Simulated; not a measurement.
# Ir4Ca2, PBE: a self-consistent calculation at fixed positions

Program: an electronic-structure code (development build), plane waves with its own PAW datasets. The cell is a known structure type with other elements put in, then strained and with its atoms displaced. It was generated, and needn't be a real material.

## Input

Lengths are in Å, energies in eV and positions fractional. Keys for the starting density, mixing and convergence are left out.

```yaml
crystal:
  lattice:
    - [0.012329, 3.67756, 3.708977]
    - [3.694509, -0.016711, 3.738017]
    - [3.736819, 3.748909, -0.05902]
  atoms:
    - { symbol: Ir, position: [0.626324, 0.616381, 0.623305] }
    - { symbol: Ir, position: [0.136311, 0.636901, 0.604056] }
    - { symbol: Ir, position: [0.630961, 0.620857, 0.129924] }
    - { symbol: Ir, position: [0.612755, 0.133066, 0.620882] }
    - { symbol: Ca, position: [0.987963, 0.006695, 0.006614] }
    - { symbol: Ca, position: [0.263029, 0.236307, 0.270508] }
kpoints:
  mp_grid: { grid: [4, 4, 4], shift: [0.5, 0.5, 0.5] }
magnetization:
  spin_polarized: false
scf:
  occupations: { method: fermi_dirac }
  lower_state_search: "off"
hamiltonian:
  pseudopotentials: { kind: paw }
  xc: pbe
basis:
  ecutwfc: 420
```

## Result

- Free energy: -51377.3501 eV per cell, -8562.8917 eV per atom (its zero depends on the PAW datasets)
- Energy extrapolated to zero smearing: -51377.2621 eV per cell
- Valence electrons: 88
- k-points at the start of the run: 32
- Spin: not polarised

Electrons near each atom are the smooth valence density's integral over a sphere (radii in Å: Ir 1.40, Ca 1.40). The spheres may overlap, only waves up to 11 Å⁻¹ are summed, and the values aren't ionic charges.

| Atom | Electrons |
|---|---|
| Ir 1 | 16.20 |
| Ir 2 | 16.21 |
| Ir 3 | 16.16 |
| Ir 4 | 16.19 |
| Ca 5 | 8.67 |
| Ca 6 | 8.70 |

Long-wave Fourier components of the smooth valence density, as its integral over the cell times exp(-iG·r), in electrons:

| h k l | d, Å | Re | Im |
|---|---|---|---|
| 0 0 1 | 4.371 | -13.8 | 8.94 |
| 0 1 0 | 4.305 | -10.9 | 10.2 |
| 1 1 1 | 4.280 | -10.7 | -10.6 |
| 1 0 0 | 4.261 | -12.5 | 10.6 |
| 1 1 0 | 3.752 | 1.83 | 0.06 |
| 1 0 1 | 3.720 | 1.49 | 1.63 |
| 0 1 1 | 3.709 | 1.78 | -0.21 |
| 0 1 -1 | 2.674 | 9.69 | -0.16 |
| 1 0 -1 | 2.648 | 10.0 | 2.91 |
| 1 1 2 | 2.646 | 9.63 | 0.23 |
| 1 2 1 | 2.628 | 9.77 | -2.31 |
| 2 1 1 | 2.611 | 9.55 | 0.06 |
| 1 -1 0 | 2.608 | 9.64 | -2.42 |
| 1 1 -1 | 2.281 | 13.3 | -15.2 |

This state isn't known to be the ground state.
